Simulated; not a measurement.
# La2Ge4Si2Li, a composed functional: a self-consistent calculation at fixed positions

Program: an electronic-structure code (development build), plane waves with its own PAW datasets. The cell is strained, with displaced atoms. It was generated, and needn't be a real material.

## Input

Lengths are in Å, energies in eV and positions fractional. Keys for the starting density, mixing and convergence are left out.

```yaml
crystal:
  lattice:
    - [4.297038, 0.039943, 0.016621]
    - [2.047041, -10.648977, -0.085532]
    - [-0.01752, -0.038935, -4.374852]
  atoms:
    - { symbol: La, position: [0.158999, 0.663145, 0.005463] }
    - { symbol: La, position: [0.823503, 0.328321, 0.001198] }
    - { symbol: Ge, position: [0.062248, 0.899611, 0.513842] }
    - { symbol: Ge, position: [0.945712, 0.107354, 0.466423] }
    - { symbol: Ge, position: [0.430075, 0.125767, 0.986505] }
    - { symbol: Ge, position: [0.559343, 0.88073, 0.002998] }
    - { symbol: Si, position: [0.287799, 0.426013, 0.50301] }
    - { symbol: Si, position: [0.699186, 0.575081, 0.493547] }
    - { symbol: Li, position: [0.987993, 0.005476, 0.994752] }
kpoints:
  mp_grid: { grid: [4, 2, 4], shift: [0.0, 0.5, 0.5] }
magnetization:
  spin_polarized: false
scf:
  occupations: { method: fermi_dirac }
  lower_state_search: "off"
hamiltonian:
  pseudopotentials: { kind: paw }
  xc: { exchange: b88, correlation: none }
basis:
  ecutwfc: 420
```

## Result

- Free energy: -30881.1193 eV per cell, -3431.2355 eV per atom (its zero depends on the PAW datasets)
- Energy extrapolated to zero smearing: -30881.0503 eV per cell
- Valence electrons: 89
- k-points at the start of the run: 16
- Spin: not polarised

Electrons near each atom are the smooth valence density's integral over a sphere (radii in Å: La 1.40, Ge 1.40, Si 1.40, Li 1.40). The spheres may overlap, only waves up to 11 Å⁻¹ are summed, and the values aren't ionic charges.

| Atom | Electrons |
|---|---|
| La 1 | 8.22 |
| La 2 | 8.22 |
| Ge 3 | 13.06 |
| Ge 4 | 13.09 |
| Ge 5 | 12.90 |
| Ge 6 | 12.86 |
| Si 7 | 3.15 |
| Si 8 | 3.16 |
| Li 9 | 3.52 |

Long-wave Fourier components of the smooth valence density, as its integral over the cell times exp(-iG·r), in electrons:

| h k l | d, Å | Re | Im |
|---|---|---|---|
| 0 1 0 | 10.666 | 27.2 | -1.21 |
| 0 2 0 | 5.333 | 5.01 | -0.92 |
| 0 0 1 | 4.374 | 11.1 | -0.91 |
| 1 0 0 | 4.227 | 7.63 | -0.74 |
| 1 1 0 | 4.197 | 8.34 | -0.71 |
| 0 1 1 | 4.072 | -2.70 | -0.61 |
| 0 1 -1 | 4.022 | -0.61 | -0.03 |
| 1 -1 0 | 3.708 | -3.11 | -0.42 |
| 1 2 0 | 3.647 | -2.60 | -1.88 |
| 0 3 0 | 3.555 | -10.5 | 2.03 |
| 0 2 1 | 3.412 | -11.5 | -0.42 |
| 0 2 -1 | 3.353 | -7.06 | -0.25 |
| 1 0 -1 | 3.057 | -30.8 | 2.09 |
| 1 -2 0 | 3.056 | 8.83 | 0.65 |

This state isn't known to be the ground state.
